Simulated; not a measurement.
# F18Au3Rb6Na3, r2SCAN: a self-consistent calculation at fixed positions

Program: an electronic-structure code (development build), plane waves with its own PAW datasets. The cell is a slab in vacuum. It was generated, and needn't be a real material.

## Input

Lengths are in Å, energies in eV and positions fractional. Keys for the starting density, mixing and convergence are left out.

```yaml
crystal:
  lattice:
    - [6.191947, 0.0, 0.0]
    - [-0.24789, 6.226199, 0.0]
    - [0.0, 0.0, 28.39885865]
  atoms:
    - { symbol: F, position: [0.293408, 0.889512, 0.30611095] }
    - { symbol: F, position: [0.856407, 0.366739, 0.4588431] }
    - { symbol: F, position: [0.29318, 0.863989, 0.61006211] }
    - { symbol: F, position: [0.851087, 0.328139, 0.2993078] }
    - { symbol: F, position: [0.362234, 0.839447, 0.45699719] }
    - { symbol: F, position: [0.878032, 0.331672, 0.61754871] }
    - { symbol: Au, position: [0.088157, 0.107146, 0.30441352] }
    - { symbol: Au, position: [0.572367, 0.616104, 0.46125681] }
    - { symbol: Au, position: [0.122858, 0.136556, 0.6127489] }
    - { symbol: Rb, position: [0.611573, 0.127441, 0.38656616] }
    - { symbol: Rb, position: [0.122265, 0.625658, 0.53958482] }
    - { symbol: Rb, position: [0.606242, 0.13197, 0.69053] }
    - { symbol: Rb, position: [0.130981, 0.623665, 0.37675688] }
    - { symbol: Rb, position: [0.589154, 0.132153, 0.53886555] }
    - { symbol: Rb, position: [0.12724, 0.602729, 0.68886391] }
    - { symbol: F, position: [0.33235, 0.347268, 0.31005496] }
    - { symbol: F, position: [0.818504, 0.849312, 0.45904008] }
    - { symbol: F, position: [0.361488, 0.344998, 0.61442693] }
    - { symbol: F, position: [0.066819, 0.114323, 0.36674614] }
    - { symbol: F, position: [0.599127, 0.582457, 0.52766848] }
    - { symbol: F, position: [0.072447, 0.079651, 0.68311951] }
    - { symbol: F, position: [0.911876, 0.908206, 0.3084702] }
    - { symbol: F, position: [0.354178, 0.386144, 0.46715342] }
    - { symbol: F, position: [0.858893, 0.87585, 0.61493131] }
    - { symbol: F, position: [0.623797, 0.603326, 0.39191661] }
    - { symbol: F, position: [0.07475, 0.125419, 0.5402623] }
    - { symbol: F, position: [0.595187, 0.607962, 0.7006922] }
    - { symbol: Na, position: [0.601682, 0.641404, 0.31233362] }
    - { symbol: Na, position: [0.099793, 0.104583, 0.46412192] }
    - { symbol: Na, position: [0.615869, 0.635487, 0.61683094] }
kpoints:
  mp_grid: { grid: [3, 3, 1], shift: [0.5, 0.0, 0.0] }
magnetization:
  spin_polarized: false
scf:
  occupations: { method: fermi_dirac }
  lower_state_search: "off"
hamiltonian:
  pseudopotentials: { kind: paw }
  xc: r2scan
efield:
  axis: 3
  dipole_correction: true
  amplitude: -0.058
basis:
  ecutwfc: 500
```

## Result

- Free energy: -78206.3311 eV per cell, -2606.8777 eV per atom (its zero depends on the PAW datasets)
- Energy extrapolated to zero smearing: -78206.0938 eV per cell
- Valence electrons: 264
- k-points at the start of the run: 5
- Spin: not polarised

Electrons near each atom are the smooth valence density's integral over a sphere (radii in Å: F 0.96, Au 1.40, Rb 1.40, Na 1.40). The spheres may overlap, only waves up to 11 Å⁻¹ are summed, and the values aren't ionic charges.

| Atom | Electrons |
|---|---|
| F 1 | 6.77 |
| F 2 | 6.68 |
| F 3 | 6.72 |
| F 4 | 6.69 |
| F 5 | 6.78 |
| F 6 | 6.73 |
| Au 7 | 19.51 |
| Au 8 | 18.35 |
| Au 9 | 18.14 |
| Rb 10 | 7.45 |
| Rb 11 | 7.46 |
| Rb 12 | 7.44 |
| Rb 13 | 7.46 |
| Rb 14 | 7.45 |
| Rb 15 | 7.44 |
| F 16 | 6.70 |
| F 17 | 6.70 |
| F 18 | 6.78 |
| F 19 | 6.92 |
| F 20 | 6.76 |
| F 21 | 6.71 |
| F 22 | 7.07 |
| F 23 | 6.75 |
| F 24 | 6.70 |
| F 25 | 6.74 |
| F 26 | 6.72 |
| F 27 | 6.68 |
| Na 28 | 8.18 |
| Na 29 | 8.38 |
| Na 30 | 8.37 |

Long-wave Fourier components of the smooth valence density, as its integral over the cell times exp(-iG·r), in electrons:

| h k l | d, Å | Re | Im |
|---|---|---|---|
| 0 0 1 | 28.399 | -181 | -13.7 |
| 0 0 2 | 14.199 | 21.6 | 2.70 |
| 0 0 3 | 9.466 | 58.9 | 18.3 |
| 0 0 4 | 7.100 | -21.2 | -12.5 |
| 0 1 0 | 6.226 | 9.11 | -9.98 |
| 1 0 0 | 6.187 | 11.4 | -10.4 |
| 0 1 1 | 6.082 | -0.52 | -2.11 |
| 0 1 -1 | 6.082 | -0.23 | 7.52 |
| 1 0 1 | 6.045 | -1.51 | -0.64 |
| 1 0 -1 | 6.045 | -0.15 | 9.40 |
| 0 1 2 | 5.702 | -24.8 | 5.63 |
| 0 1 -2 | 5.702 | -6.58 | 15.4 |
| 0 0 5 | 5.680 | -36.4 | -27.6 |
| 1 0 2 | 5.672 | -25.9 | 0.54 |

This state isn't known to be the ground state.
